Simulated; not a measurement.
# Tb2Cu2Sb4, PBE: a self-consistent calculation at fixed positions

Program: an electronic-structure code (development build), plane waves with its own PAW datasets. The cell is strained, with displaced atoms. It was generated, and needn't be a real material.

## Input

Lengths are in Å, energies in eV and positions fractional. Keys for the starting density, mixing and convergence are left out.

```yaml
crystal:
  lattice:
    - [4.254699, 0.094047, -0.074319]
    - [0.094047, 4.289536, -0.076769]
    - [-0.172652, -0.178345, 9.981182]
  atoms:
    - { symbol: Tb, position: [0.232197, 0.232299, 0.73905] }
    - { symbol: Tb, position: [0.757799, 0.753114, 0.252639] }
    - { symbol: Cu, position: [0.742983, 0.224203, 0.998773] }
    - { symbol: Cu, position: [0.274306, 0.739554, 0.998304] }
    - { symbol: Sb, position: [0.743974, 0.279925, 0.504917] }
    - { symbol: Sb, position: [0.229855, 0.743809, 0.500238] }
    - { symbol: Sb, position: [0.256443, 0.252119, 0.160278] }
    - { symbol: Sb, position: [0.753779, 0.721777, 0.837617] }
kpoints:
  mp_grid: { grid: [4, 4, 2], shift: [0.5, 0.5, 0.5] }
magnetization:
  spin_polarized: false
scf:
  occupations: { method: fermi_dirac }
  lower_state_search: "off"
hamiltonian:
  pseudopotentials: { kind: paw }
  xc: pbe
basis:
  ecutwfc: 420
```

## Result

- Free energy: -59070.5298 eV per cell, -7383.8162 eV per atom (its zero depends on the PAW datasets)
- Energy extrapolated to zero smearing: -59069.7149 eV per cell
- Valence electrons: 136
- k-points at the start of the run: 16
- Spin: not polarised

Electrons near each atom are the smooth valence density's integral over a sphere (radii in Å: Tb 1.40, Cu 1.40, Sb 1.40). The spheres may overlap, only waves up to 11 Å⁻¹ are summed, and the values aren't ionic charges.

| Atom | Electrons |
|---|---|
| Tb 1 | 16.91 |
| Tb 2 | 16.90 |
| Cu 3 | 18.54 |
| Cu 4 | 18.54 |
| Sb 5 | 13.18 |
| Sb 6 | 13.18 |
| Sb 7 | 13.28 |
| Sb 8 | 13.28 |

Long-wave Fourier components of the smooth valence density, as its integral over the cell times exp(-iG·r), in electrons:

| h k l | d, Å | Re | Im |
|---|---|---|---|
| 0 0 1 | 9.972 | 22.1 | 0.86 |
| 0 0 2 | 4.986 | 16.8 | -1.90 |
| 0 1 0 | 4.285 | -1.21 | 0.27 |
| 1 0 0 | 4.250 | -0.10 | 0.32 |
| 0 1 -1 | 3.987 | -6.96 | 0.81 |
| 1 0 -1 | 3.958 | -13.4 | -0.71 |
| 0 1 1 | 3.888 | 12.4 | 0.22 |
| 1 0 1 | 3.863 | 4.61 | 2.11 |
| 0 0 3 | 3.324 | -4.62 | 1.64 |
| 0 1 -2 | 3.307 | 18.4 | 1.47 |
| 1 0 -2 | 3.289 | 14.6 | -0.54 |
| 0 1 2 | 3.195 | -20.8 | -1.43 |
| 1 0 2 | 3.182 | -22.2 | 0.16 |
| 1 1 0 | 3.084 | 5.64 | -0.85 |

This state isn't known to be the ground state.
